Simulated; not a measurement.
# Cl2Fe2N2H10, a composed functional: a self-consistent calculation at fixed positions

Program: an electronic-structure code (development build), plane waves with its own PAW datasets. The cell is a known structure type with other elements put in, at an estimated volume. It was generated, and needn't be a real material.

## Input

Lengths are in Å, energies in eV and positions fractional. Keys for the starting density, mixing and convergence are left out.

```yaml
crystal:
  lattice:
    - [3.432041, 3.032744, 0.0]
    - [3.432041, -3.032744, 0.0]
    - [0.0, 0.0, -8.490761]
  atoms:
    - { symbol: Cl, position: [0.65433, 0.34567, 0.15496] }
    - { symbol: Cl, position: [0.34567, 0.65433, 0.65496] }
    - { symbol: Fe, position: [0.8555, 0.1445, 0.9748] }
    - { symbol: Fe, position: [0.1445, 0.8555, 0.4748] }
    - { symbol: "N", position: [0.1028, 0.8972, 0.0465] }
    - { symbol: "N", position: [0.8972, 0.1028, 0.5465] }
    - { symbol: H, position: [0.97, 0.316, 0.908] }
    - { symbol: H, position: [0.03, 0.684, 0.408] }
    - { symbol: H, position: [0.684, 0.03, 0.908] }
    - { symbol: H, position: [0.316, 0.97, 0.408] }
    - { symbol: H, position: [0.212899, 0.787101, 0.951919] }
    - { symbol: H, position: [0.787101, 0.212899, 0.451919] }
    - { symbol: H, position: [0.011496, 0.7436, 0.116048] }
    - { symbol: H, position: [0.988504, 0.2564, 0.616048] }
    - { symbol: H, position: [0.2564, 0.988504, 0.116048] }
    - { symbol: H, position: [0.7436, 0.011496, 0.616048] }
kpoints:
  mp_grid: { grid: [4, 4, 2], shift: [0.0, 0.0, 0.5] }
magnetization:
  spin_polarized: false
scf:
  occupations: { method: cold, width: 0.0549 }
  lower_state_search: "off"
hamiltonian:
  pseudopotentials: { kind: paw }
  xc:
    exchange: { pbe: { weight: 1.0, kappa: 0.797, mu: 0.1367 } }
    correlation: { pbe: { weight: 1.0, beta: 0.0845 } }
basis:
  ecutwfc: 420
```

## Result

- Free energy: -11911.3475 eV per cell, -744.4592 eV per atom (its zero depends on the PAW datasets)
- Energy extrapolated to zero smearing: -11911.3490 eV per cell
- Valence electrons: 66
- k-points at the start of the run: 7
- Spin: not polarised

Electrons near each atom are the smooth valence density's integral over a sphere (radii in Å: Cl 1.28, Fe 1.40, N 1.02, H 0.66). The spheres may overlap, only waves up to 11 Å⁻¹ are summed, and the values aren't ionic charges.

| Atom | Electrons |
|---|---|
| Cl 1 | 6.41 |
| Cl 2 | 6.41 |
| Fe 3 | 18.07 |
| Fe 4 | 18.07 |
| N 5 | 5.73 |
| N 6 | 5.73 |
| H 7 | 1.12 |
| H 8 | 1.12 |
| H 9 | 1.12 |
| H 10 | 1.12 |
| H 11 | 0.89 |
| H 12 | 0.89 |
| H 13 | 0.89 |
| H 14 | 0.89 |
| H 15 | 0.89 |
| H 16 | 0.89 |

Long-wave Fourier components of the smooth valence density, as its integral over the cell times exp(-iG·r), in electrons:

| h k l | d, Å | Re | Im |
|---|---|---|---|
| 0 1 0 | 4.545 | 20.4 | 0.00 |
| 1 0 0 | 4.545 | 20.4 | 0.00 |
| 0 0 2 | 4.245 | 31.3 | -4.21 |
| 0 1 1 | 4.007 | -0.18 | -19.3 |
| 0 1 -1 | 4.007 | 0.18 | -19.3 |
| 1 0 1 | 4.007 | 0.18 | 19.3 |
| 1 0 -1 | 4.007 | -0.18 | 19.3 |
| 1 1 0 | 3.432 | 41.0 | 0.00 |
| 0 1 2 | 3.103 | 20.5 | 5.21 |
| 0 1 -2 | 3.103 | 20.5 | -5.21 |
| 1 0 2 | 3.103 | 20.5 | 5.21 |
| 1 0 -2 | 3.103 | 20.5 | -5.21 |
| 1 -1 0 | 3.033 | -9.07 | 0.00 |
| 1 -1 1 | 2.856 | -12.7 | 11.8 |

This state isn't known to be the ground state.
